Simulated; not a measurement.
# Si2EuAg2, a composed functional: a self-consistent calculation at fixed positions

Program: an electronic-structure code (development build), plane waves with its own PAW datasets. The cell is a known structure type with other elements put in, then strained and with its atoms displaced. It was generated, and needn't be a real material.

## Input

Lengths are in Å, energies in eV and positions fractional. Keys for the starting density, mixing and convergence are left out.

```yaml
crystal:
  lattice:
    - [-0.029597, 4.126401, -0.004217]
    - [4.187803, -0.029597, 0.028989]
    - [2.041938, 2.053809, -5.366244]
  atoms:
    - { symbol: Si, position: [0.333525, 0.40689, 0.245767] }
    - { symbol: Si, position: [0.553856, 0.642726, 0.778814] }
    - { symbol: Eu, position: [0.112677, 0.115763, 0.985507], spin: 7.0 }
    - { symbol: Ag, position: [0.687806, 0.358729, 0.483793] }
    - { symbol: Ag, position: [0.183087, 0.74308, 0.481296] }
kpoints:
  mp_grid: { grid: [5, 5, 4], shift: [0, 0, 0] }
magnetization:
  spin_polarized: true
scf:
  occupations: { method: gaussian, width: 0.0607 }
hamiltonian:
  pseudopotentials: { kind: paw }
  xc:
    exchange: pbe
    correlation: pbe
    exx: [{ coeff: 0.353, omega: 0.439 }, { coeff: 0.092 }]
basis:
  ecutwfc: 420
```

## Result

- Free energy: -25230.4030 eV per cell, -5046.0806 eV per atom (its zero depends on the PAW datasets)
- Energy extrapolated to zero smearing: -25230.4030 eV per cell
- Valence electrons: 63
- k-points at the start of the run: 51
- Spin: collinear
- Total spin moment of the cell: about 7.0 μB

Electrons near each atom are the smooth valence density's integral over a sphere (radii in Å: Si 1.40, Eu 1.40, Ag 1.40). The spheres may overlap, only waves up to 11 Å⁻¹ are summed, and the values aren't ionic charges. The spin moments are the program's own, from other spheres that don't overlap.

| Atom | Electrons | Spin moment, μB |
|---|---|---|
| Si 1 | 3.75 | -0.01 |
| Si 2 | 3.54 | 0.01 |
| Eu 3 | 15.08 | 6.69 |
| Ag 4 | 18.51 | 0.00 |
| Ag 5 | 18.50 | 0.00 |

Long-wave Fourier components of the smooth valence density, as the integral over the cell of the density times exp(-iG·r), in electrons:

| h k l | d, Å | Re | Im |
|---|---|---|---|
| 0 0 1 | 5.378 | -18.5 | -2.41 |
| 0 1 0 | 3.920 | -3.93 | -4.21 |
| 0 1 1 | 3.884 | 17.2 | -8.65 |
| 1 0 1 | 3.855 | 6.45 | -7.95 |
| 1 0 0 | 3.850 | 6.62 | -8.56 |
| 1 -1 0 | 2.960 | -6.17 | -14.4 |
| 1 1 1 | 2.918 | -18.5 | -13.4 |
| 0 1 -1 | 2.742 | 14.5 | -10.1 |
| 1 0 2 | 2.709 | 9.17 | -3.88 |
| 0 1 2 | 2.705 | -0.26 | -4.00 |
| 1 0 -1 | 2.704 | 6.76 | -6.09 |
| 0 0 2 | 2.689 | 29.8 | 6.90 |
| 1 -1 1 | 2.606 | 22.8 | 16.7 |
| 1 -1 -1 | 2.581 | 25.6 | 11.6 |

This state isn't known to be the ground state.
